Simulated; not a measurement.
# Pb8Te4O20, a composed functional: a self-consistent calculation at fixed positions

Program: an electronic-structure code (development build), plane waves with its own PAW datasets. The cell is strained, with displaced atoms. It was generated, and needn't be a real material. It carries a charge of -1 e.

## Input

Lengths are in Å, energies in eV and positions fractional. Keys for the starting density, mixing and convergence are left out.

```yaml
crystal:
  lattice:
    - [-3.821998, 2.771829, 5.32505]
    - [3.700286, -3.01474, 5.542922]
    - [7.560743, 5.837284, -0.036035]
  atoms:
    - { symbol: Pb, position: [0.182454, 0.505583, 0.173265] }
    - { symbol: Pb, position: [0.664739, 0.007076, 0.666192] }
    - { symbol: Pb, position: [0.08678, 0.214187, 0.583615] }
    - { symbol: Pb, position: [0.585326, 0.737143, 0.081645] }
    - { symbol: Pb, position: [0.334996, 0.990801, 0.330776] }
    - { symbol: Pb, position: [0.818505, 0.490014, 0.82825] }
    - { symbol: Pb, position: [0.406468, 0.275291, 0.905109] }
    - { symbol: Pb, position: [0.91974, 0.756991, 0.425954] }
    - { symbol: Te, position: [0.013762, 0.998336, 0.001639] }
    - { symbol: Te, position: [0.499286, 0.505444, 0.500982] }
    - { symbol: Te, position: [0.238108, 0.75851, 0.748715] }
    - { symbol: Te, position: [0.743582, 0.251265, 0.246773] }
    - { symbol: O, position: [0.052533, 0.826152, 0.188216] }
    - { symbol: O, position: [0.544585, 0.344749, 0.684114] }
    - { symbol: O, position: [0.492536, 0.616468, 0.864813] }
    - { symbol: O, position: [0.981982, 0.128531, 0.35826] }
    - { symbol: O, position: [0.447623, 0.666605, 0.313621] }
    - { symbol: O, position: [0.945576, 0.169727, 0.821294] }
    - { symbol: O, position: [0.001128, 0.868713, 0.643547] }
    - { symbol: O, position: [0.503855, 0.380587, 0.133917] }
    - { symbol: O, position: [0.295604, 0.373817, 0.428056] }
    - { symbol: O, position: [0.791747, 0.865794, 0.926255] }
    - { symbol: O, position: [0.328318, 0.983057, 0.706375] }
    - { symbol: O, position: [0.849258, 0.476537, 0.203449] }
    - { symbol: O, position: [0.20504, 0.117358, 0.073981] }
    - { symbol: O, position: [0.713949, 0.62821, 0.571563] }
    - { symbol: O, position: [0.162935, 0.507346, 0.794999] }
    - { symbol: O, position: [0.658853, 0.000931, 0.294107] }
    - { symbol: O, position: [0.180918, 0.809502, 0.933189] }
    - { symbol: O, position: [0.698955, 0.307468, 0.448827] }
    - { symbol: O, position: [0.318346, 0.678925, 0.571987] }
    - { symbol: O, position: [0.801098, 0.176366, 0.054967] }
kpoints:
  mp_grid: { grid: [3, 3, 2], shift: [0.0, 0.5, 0.5] }
magnetization:
  spin_polarized: false
scf:
  occupations: { method: cold, width: 0.0159 }
  lower_state_search: "off"
hamiltonian:
  pseudopotentials: { kind: paw }
  xc: { exchange: r2scan, correlation: pbesol }
total_charge: -1
basis:
  ecutwfc: 500
```

## Result

- Free energy: -134875.7271 eV per cell, -4214.8665 eV per atom (its zero depends on the PAW datasets)
- Energy extrapolated to zero smearing: -134875.7270 eV per cell
- Valence electrons: 297
- k-points at the start of the run: 9
- Spin: not polarised

Electrons near each atom are the smooth valence density's integral over a sphere (radii in Å: Pb 1.40, Te 1.40, O 0.95). The spheres may overlap, only waves up to 11 Å⁻¹ are summed, and the values aren't ionic charges.

| Atom | Electrons |
|---|---|
| Pb 1 | 11.84 |
| Pb 2 | 11.79 |
| Pb 3 | 11.89 |
| Pb 4 | 11.83 |
| Pb 5 | 11.83 |
| Pb 6 | 11.83 |
| Pb 7 | 11.88 |
| Pb 8 | 11.85 |
| Te 9 | 15.16 |
| Te 10 | 15.07 |
| Te 11 | 15.29 |
| Te 12 | 15.00 |
| O 13 | 5.72 |
| O 14 | 5.78 |
| O 15 | 5.74 |
| O 16 | 5.82 |
| O 17 | 5.75 |
| O 18 | 5.77 |
| O 19 | 5.88 |
| O 20 | 5.80 |
| O 21 | 5.75 |
| O 22 | 5.68 |
| O 23 | 5.84 |
| O 24 | 5.75 |
| O 25 | 5.84 |
| O 26 | 5.76 |
| O 27 | 5.74 |
| O 28 | 5.71 |
| O 29 | 5.85 |
| O 30 | 5.73 |
| O 31 | 5.83 |
| O 32 | 5.75 |

Long-wave Fourier components of the smooth valence density, as the integral over the cell of the density times exp(-iG·r), in electrons:

| h k l | d, Å | Re | Im |
|---|---|---|---|
| 0 0 1 | 9.232 | -0.53 | 2.32 |
| 0 1 0 | 7.135 | -0.13 | 1.56 |
| 1 0 0 | 6.889 | -0.78 | -1.76 |
| 0 1 1 | 6.198 | -2.54 | -0.78 |
| 1 0 -1 | 6.192 | -0.62 | -2.20 |
| 1 1 0 | 5.430 | 48.8 | -0.19 |
| 0 1 -1 | 5.218 | 22.4 | -0.55 |
| 1 0 1 | 5.030 | 26.3 | 0.04 |
| 1 1 -1 | 4.753 | 1.29 | -1.94 |
| 0 0 2 | 4.616 | -9.65 | -1.14 |
| 1 1 1 | 4.612 | 1.37 | 1.11 |
| 1 -1 -1 | 4.603 | -2.95 | -3.06 |
| 1 -1 0 | 4.587 | 14.4 | -1.84 |
| 1 0 -2 | 4.281 | 0.49 | 2.28 |

This state isn't known to be the ground state.
